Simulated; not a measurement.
# Au2Tl2Ge8, r2SCAN: a self-consistent calculation at fixed positions

Program: an electronic-structure code (development build), plane waves with its own PAW datasets. The cell is a known structure type with other elements put in, at an estimated volume. It was generated, and needn't be a real material.

## Input

Lengths are in Å, energies in eV and positions fractional. Keys for the starting density, mixing and convergence are left out.

```yaml
crystal:
  lattice:
    - [0.0, 5.328612, 0.0]
    - [5.625002, -2.664306, 0.0]
    - [1.854878, 0.0, -8.659585]
  atoms:
    - { symbol: Au, position: [0.0, 0.5, 0.5] }
    - { symbol: Au, position: [0.5, 0.5, 0.0] }
    - { symbol: Tl, position: [0.226, 0.0, 0.75] }
    - { symbol: Tl, position: [0.774, 0.0, 0.25] }
    - { symbol: Ge, position: [0.7956, 0.124, 0.57] }
    - { symbol: Ge, position: [0.6716, 0.876, 0.93] }
    - { symbol: Ge, position: [0.2044, 0.876, 0.43] }
    - { symbol: Ge, position: [0.3284, 0.124, 0.07] }
    - { symbol: Ge, position: [0.7211, 0.5388, 0.645] }
    - { symbol: Ge, position: [0.1823, 0.4612, 0.855] }
    - { symbol: Ge, position: [0.2789, 0.4612, 0.355] }
    - { symbol: Ge, position: [0.8177, 0.5388, 0.145] }
kpoints:
  mp_grid: { grid: [4, 3, 2], shift: [0.5, 0.0, 0.5] }
magnetization:
  spin_polarized: false
scf:
  occupations: { method: fermi_dirac, width: 0.0277 }
  lower_state_search: "off"
hamiltonian:
  pseudopotentials: { kind: paw }
  xc: r2scan
basis:
  ecutwfc: 500
```

## Result

- Free energy: -83648.5739 eV per cell, -6970.7145 eV per atom (its zero depends on the PAW datasets)
- Energy extrapolated to zero smearing: -83648.5669 eV per cell
- Valence electrons: 176
- k-points at the start of the run: 12
- Spin: not polarised

Electrons near each atom are the smooth valence density's integral over a sphere (radii in Å: Au 1.40, Tl 1.40, Ge 1.40). The spheres may overlap, only waves up to 11 Å⁻¹ are summed, and the values aren't ionic charges.

| Atom | Electrons |
|---|---|
| Au 1 | 19.29 |
| Au 2 | 19.29 |
| Tl 3 | 11.33 |
| Tl 4 | 11.33 |
| Ge 5 | 13.33 |
| Ge 6 | 13.34 |
| Ge 7 | 13.33 |
| Ge 8 | 13.34 |
| Ge 9 | 13.29 |
| Ge 10 | 13.29 |
| Ge 11 | 13.29 |
| Ge 12 | 13.29 |

Long-wave Fourier components of the smooth valence density, as its integral over the cell times exp(-iG·r), in electrons:

| h k l | d, Å | Re | Im |
|---|---|---|---|
| 0 1 0 | 5.500 | -24.0 | 0.00 |
| 1 0 0 | 4.796 | 3.92 | 0.00 |
| 1 -1 0 | 4.796 | 3.91 | 0.00 |
| 1 0 1 | 4.368 | -37.8 | 0.00 |
| 1 -1 -1 | 4.368 | 37.8 | 0.00 |
| 0 0 2 | 4.330 | 28.7 | 0.00 |
| 1 0 -1 | 4.042 | -34.6 | 0.00 |
| 1 -1 1 | 4.042 | 34.6 | 0.00 |
| 0 1 2 | 3.812 | -27.9 | 0.00 |
| 1 0 2 | 3.370 | 32.7 | 0.00 |
| 1 -1 -2 | 3.370 | 32.7 | 0.00 |
| 0 1 -2 | 3.101 | 0.96 | 0.00 |
| 1 0 -2 | 3.077 | -42.6 | 0.00 |
| 1 -1 2 | 3.077 | -42.6 | 0.00 |

This state isn't known to be the ground state.
